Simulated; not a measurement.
# Pd4Sm4Pb2, PBE +U: a self-consistent calculation at fixed positions

Program: an electronic-structure code (development build), plane waves with its own PAW datasets. The cell matches entry 1532873 of the Crystallography Open Database, at 1.031 times its volume per atom.

## Input

Lengths are in Å, energies in eV and positions fractional. Keys for the starting density, mixing and convergence are left out.

```yaml
crystal:
  lattice:
    - [7.88769443, 0.0, 0.0]
    - [0.0, 7.88769443, 0.0]
    - [0.0, 0.0, 3.79636458]
  atoms:
    - { symbol: Pd, position: [0.3745, 0.8745, 0.0], spin: 1.0 }
    - { symbol: Pd, position: [0.1255, 0.3745, 0.0], spin: -1.0 }
    - { symbol: Pd, position: [0.6255, 0.1255, 0.0], spin: 1.0 }
    - { symbol: Pd, position: [0.8745, 0.6255, 0.0], spin: -1.0 }
    - { symbol: Sm, position: [0.176, 0.676, 0.5], spin: 5.0 }
    - { symbol: Sm, position: [0.324, 0.176, 0.5], spin: -5.0 }
    - { symbol: Sm, position: [0.824, 0.324, 0.5], spin: 5.0 }
    - { symbol: Sm, position: [0.676, 0.824, 0.5], spin: -5.0 }
    - { symbol: Pb, position: [0.0, 0.0, 0.0] }
    - { symbol: Pb, position: [0.5, 0.5, 0.0] }
kpoints:
  mp_grid: { grid: [3, 3, 5], shift: [0.0, 0.0, 0.0] }
magnetization:
  spin_polarized: true
scf:
  occupations: { method: gaussian, width: 0.1764 }
hamiltonian:
  pseudopotentials: { kind: paw }
  xc: pbe
  hubbard:
    projectors: all-electron-ortho-atomic
    sites:
      - { species: Pd, l: d, u_eff: 1.83 }
      - { species: Sm, l: f, u_eff: 4.49 }
basis:
  ecutwfc: 420
```

## Result

- Free energy: -84684.2292 eV per cell, -8468.4229 eV per atom (its zero depends on the PAW datasets)
- Energy extrapolated to zero smearing: -84684.1900 eV per cell
- Valence electrons: 164
- k-points at the start of the run: 23 (the crystal's symmetry wasn't imposed)
- Spin: collinear
- Total spin moment of the cell: about 0.0 μB

Electrons near each atom are the smooth valence density's integral over a sphere (radii in Å: Pd 1.40, Sm 1.40, Pb 1.40). The spheres may overlap, only waves up to 11 Å⁻¹ are summed, and the values aren't ionic charges. The spin moments are the program's own, from other spheres that don't overlap.

| Atom | Electrons | Spin moment, μB |
|---|---|---|
| Pd 1 | 17.38 | 0.00 |
| Pd 2 | 17.38 | 0.00 |
| Pd 3 | 17.38 | 0.00 |
| Pd 4 | 17.38 | 0.00 |
| Sm 5 | 13.88 | 5.77 |
| Sm 6 | 13.88 | -5.76 |
| Sm 7 | 13.88 | 5.77 |
| Sm 8 | 13.88 | -5.77 |
| Pb 9 | 12.07 | 0.00 |
| Pb 10 | 12.07 | 0.00 |

Long-wave Fourier components of the smooth valence density, as its integral over the cell times exp(-iG·r), in electrons:

| h k l | d, Å | Re | Im |
|---|---|---|---|
| 1 1 0 | 5.577 | -19.1 | 0.00 |
| 1 -1 0 | 5.577 | -19.1 | 0.00 |
| 0 2 0 | 3.944 | -7.57 | 0.00 |
| 2 0 0 | 3.944 | -7.57 | 0.00 |
| 0 0 1 | 3.796 | 30.7 | 0.00 |
| 1 2 0 | 3.527 | 8.22 | 0.00 |
| 1 -2 0 | 3.527 | -8.22 | 0.00 |
| 2 1 0 | 3.527 | -8.22 | 0.00 |
| 2 -1 0 | 3.527 | 8.22 | 0.00 |
| 1 1 1 | 3.138 | -1.02 | 0.00 |
| 1 1 -1 | 3.138 | -1.02 | 0.00 |
| 1 -1 1 | 3.138 | -1.02 | -0.01 |
| 1 -1 -1 | 3.138 | -1.02 | -0.01 |
| 2 2 0 | 2.789 | 25.5 | 0.00 |

This state isn't known to be the ground state. An open f shell has many self-consistent states, and a run often ends in a higher one.
